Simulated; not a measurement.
# N8, PBEsol: a self-consistent calculation at fixed positions

Program: an electronic-structure code (development build), plane waves with its own PAW datasets. The cell is strained, with displaced atoms. It was generated, and needn't be a real material.

## Input

Lengths are in Å, energies in eV and positions fractional. Keys for the starting density, mixing and convergence are left out.

```yaml
crystal:
  lattice:
    - [5.371583, -0.04872049, -0.13162982]
    - [-0.04872049, 5.45388105, -0.02974857]
    - [-0.13162982, -0.02974857, 5.520704]
  atoms:
    - { symbol: "N", position: [0.06814777, 0.06092372, 0.05282964] }
    - { symbol: "N", position: [0.44423356, 0.94535873, 0.55769266] }
    - { symbol: "N", position: [0.5469816, 0.45348949, 0.93488207] }
    - { symbol: "N", position: [0.93831267, 0.56197401, 0.45694701] }
    - { symbol: "N", position: [0.92425211, 0.95458049, 0.94250472] }
    - { symbol: "N", position: [0.5577196, 0.04527349, 0.44172174] }
    - { symbol: "N", position: [0.43445805, 0.55050296, 0.05816634] }
    - { symbol: "N", position: [0.04811322, 0.44851544, 0.55700439] }
kpoints:
  mp_grid: { grid: [4, 4, 3], shift: [0.0, 0.5, 0.5] }
magnetization:
  spin_polarized: false
scf:
  occupations: { method: cold, width: 0.0773 }
  lower_state_search: "off"
hamiltonian:
  pseudopotentials: { kind: paw }
  xc: pbesol
basis:
  ecutwfc: 420
```

## Result

- Free energy: -3026.8564 eV per cell, -378.3571 eV per atom (its zero depends on the PAW datasets)
- Energy extrapolated to zero smearing: -3026.8564 eV per cell
- Valence electrons: 40
- k-points at the start of the run: 24
- Spin: not polarised

Electrons near each atom are the smooth valence density's integral over a sphere (radii in Å: N 1.02). The spheres may overlap, only waves up to 11 Å⁻¹ are summed, and the values aren't ionic charges.

| Atom | Electrons |
|---|---|
| N 1 | 5.48 |
| N 2 | 5.70 |
| N 3 | 5.63 |
| N 4 | 5.88 |
| N 5 | 5.48 |
| N 6 | 5.70 |
| N 7 | 5.63 |
| N 8 | 5.88 |

Long-wave Fourier components of the smooth valence density, as its integral over the cell times exp(-iG·r), in electrons:

| h k l | d, Å | Re | Im |
|---|---|---|---|
| 0 0 1 | 5.516 | -0.20 | 0.64 |
| 0 1 0 | 5.453 | 0.03 | 0.22 |
| 1 0 0 | 5.366 | -0.32 | 0.11 |
| 1 0 -1 | 3.943 | 0.04 | -0.85 |
| 0 1 -1 | 3.900 | 0.04 | -0.32 |
| 1 -1 0 | 3.861 | 0.13 | 0.81 |
| 0 1 1 | 3.856 | 0.06 | -1.08 |
| 1 1 0 | 3.790 | -0.67 | 0.01 |
| 1 0 1 | 3.756 | -0.71 | -0.43 |
| 1 -1 -1 | 3.203 | 22.4 | 1.06 |
| 1 1 -1 | 3.187 | 22.0 | 0.32 |
| 1 -1 1 | 3.124 | 22.1 | 1.01 |
| 1 1 1 | 3.064 | 21.5 | 0.34 |
| 0 0 2 | 2.758 | 18.0 | -0.09 |

This state isn't known to be the ground state.
